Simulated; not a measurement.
# PrO3Al, r2SCAN: a self-consistent calculation at fixed positions

Program: an electronic-structure code (development build), plane waves with its own PAW datasets. The cell is a known structure type with other elements put in, at an estimated volume. It was generated, and needn't be a real material.

## Input

Lengths are in Å, energies in eV and positions fractional. Keys for the starting density, mixing and convergence are left out.

```yaml
crystal:
  lattice:
    - [3.81325, 0.0, 0.0]
    - [0.0, 3.81325, 0.0]
    - [0.0, 0.0, 3.81325]
  atoms:
    - { symbol: Pr, position: [0.5, 0.5, 0.5] }
    - { symbol: O, position: [0.5, 0.0, 0.0] }
    - { symbol: O, position: [0.0, 0.5, 0.0] }
    - { symbol: O, position: [0.0, 0.0, 0.5] }
    - { symbol: Al, position: [0.0, 0.0, 0.0] }
kpoints:
  mp_grid: { grid: [5, 5, 5], shift: [0.5, 0.5, 0.5] }
magnetization:
  spin_polarized: false
scf:
  occupations: { method: fermi_dirac, width: 0.0206 }
  lower_state_search: standard
hamiltonian:
  pseudopotentials: { kind: paw }
  xc: r2scan
basis:
  ecutwfc: 500
```

## Result

- Free energy: -9202.9966 eV per cell, -1840.5993 eV per atom (its zero depends on the PAW datasets)
- Energy extrapolated to zero smearing: -9202.9855 eV per cell
- Valence electrons: 34
- k-points at the start of the run: 63 (the crystal's symmetry wasn't imposed)
- Spin: not polarised

Electrons near each atom are the smooth valence density's integral over a sphere (radii in Å: Pr 1.40, O 0.95, Al 1.40). The spheres may overlap, only waves up to 11 Å⁻¹ are summed, and the values aren't ionic charges.

| Atom | Electrons |
|---|---|
| Pr 1 | 10.26 |
| O 2 | 5.81 |
| O 3 | 5.81 |
| O 4 | 5.81 |
| Al 5 | 3.88 |

Long-wave Fourier components of the smooth valence density, as its integral over the cell times exp(-iG·r), in electrons:

| h k l | d, Å | Re | Im |
|---|---|---|---|
| 0 0 1 | 3.813 | -1.27 | 0.00 |
| 0 1 0 | 3.813 | -1.27 | 0.00 |
| 1 0 0 | 3.813 | -1.27 | 0.00 |
| 0 1 1 | 2.696 | 0.76 | 0.00 |
| 0 1 -1 | 2.696 | 0.76 | 0.00 |
| 1 0 1 | 2.696 | 0.76 | 0.00 |
| 1 0 -1 | 2.696 | 0.76 | 0.00 |
| 1 1 0 | 2.696 | 0.75 | 0.00 |
| 1 -1 0 | 2.696 | 0.75 | 0.00 |
| 1 1 1 | 2.202 | -13.6 | 0.00 |
| 1 1 -1 | 2.202 | -13.6 | 0.00 |
| 1 -1 1 | 2.202 | -13.6 | 0.00 |
| 1 -1 -1 | 2.202 | -13.6 | 0.00 |
| 0 0 2 | 1.907 | 10.5 | 0.00 |

This state isn't known to be the ground state.
